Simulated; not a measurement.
# NaCrSb2, a composed functional: a self-consistent calculation at fixed positions

Program: an electronic-structure code (development build), plane waves with its own PAW datasets. The cell is a known structure type with other elements put in, at an estimated volume. It was generated, and needn't be a real material.

## Input

Lengths are in Å, energies in eV and positions fractional. Keys for the starting density, mixing and convergence are left out.

```yaml
crystal:
  lattice:
    - [1.923939, 3.332353, 0.0]
    - [-1.923939, 3.332353, 0.0]
    - [0.0, -2.221568, 7.009203]
  atoms:
    - { symbol: Na, position: [0.5, 0.5, 0.5] }
    - { symbol: Cr, position: [0.0, 0.0, 0.0] }
    - { symbol: Sb, position: [0.2656, 0.2656, 0.7968] }
    - { symbol: Sb, position: [0.7344, 0.7344, 0.2032] }
kpoints:
  mp_grid: { grid: [6, 6, 3], shift: [0.5, 0.5, 0.0] }
magnetization:
  spin_polarized: false
scf:
  occupations: { method: fermi_dirac }
  lower_state_search: "off"
hamiltonian:
  pseudopotentials: { kind: paw }
  xc: { exchange: { rpw86: 0.58, slater: 0.42 }, correlation: vwn5 }
basis:
  ecutwfc: 420
```

## Result

- Free energy: -17843.3318 eV per cell, -4460.8330 eV per atom (its zero depends on the PAW datasets)
- Energy extrapolated to zero smearing: -17843.2422 eV per cell
- Valence electrons: 53
- k-points at the start of the run: 33
- Spin: not polarised

Electrons near each atom are the smooth valence density's integral over a sphere (radii in Å: Na 1.40, Cr 1.40, Sb 1.40). The spheres may overlap, only waves up to 11 Å⁻¹ are summed, and the values aren't ionic charges.

| Atom | Electrons |
|---|---|
| Na 1 | 8.36 |
| Cr 2 | 13.49 |
| Sb 3 | 13.28 |
| Sb 4 | 13.28 |

Long-wave Fourier components of the smooth valence density, as its integral over the cell times exp(-iG·r), in electrons:

| h k l | d, Å | Re | Im |
|---|---|---|---|
| 0 0 1 | 7.009 | 12.3 | 0.00 |
| 0 0 2 | 3.505 | 0.61 | 0.00 |
| 0 1 0 | 3.291 | 1.28 | 0.00 |
| 1 0 0 | 3.291 | 1.28 | 0.00 |
| 1 1 -1 | 3.291 | 1.28 | 0.00 |
| 0 1 -1 | 3.177 | -1.76 | 0.00 |
| 1 0 -1 | 3.177 | -1.76 | 0.00 |
| 1 1 0 | 3.177 | -1.76 | 0.00 |
| 0 1 1 | 2.814 | 31.0 | 0.00 |
| 1 0 1 | 2.814 | 31.0 | 0.00 |
| 1 1 -2 | 2.814 | 31.0 | 0.00 |
| 0 1 -2 | 2.612 | -5.12 | 0.00 |
| 1 0 -2 | 2.612 | -5.12 | 0.00 |
| 1 1 1 | 2.612 | -5.12 | 0.00 |

This state isn't known to be the ground state.
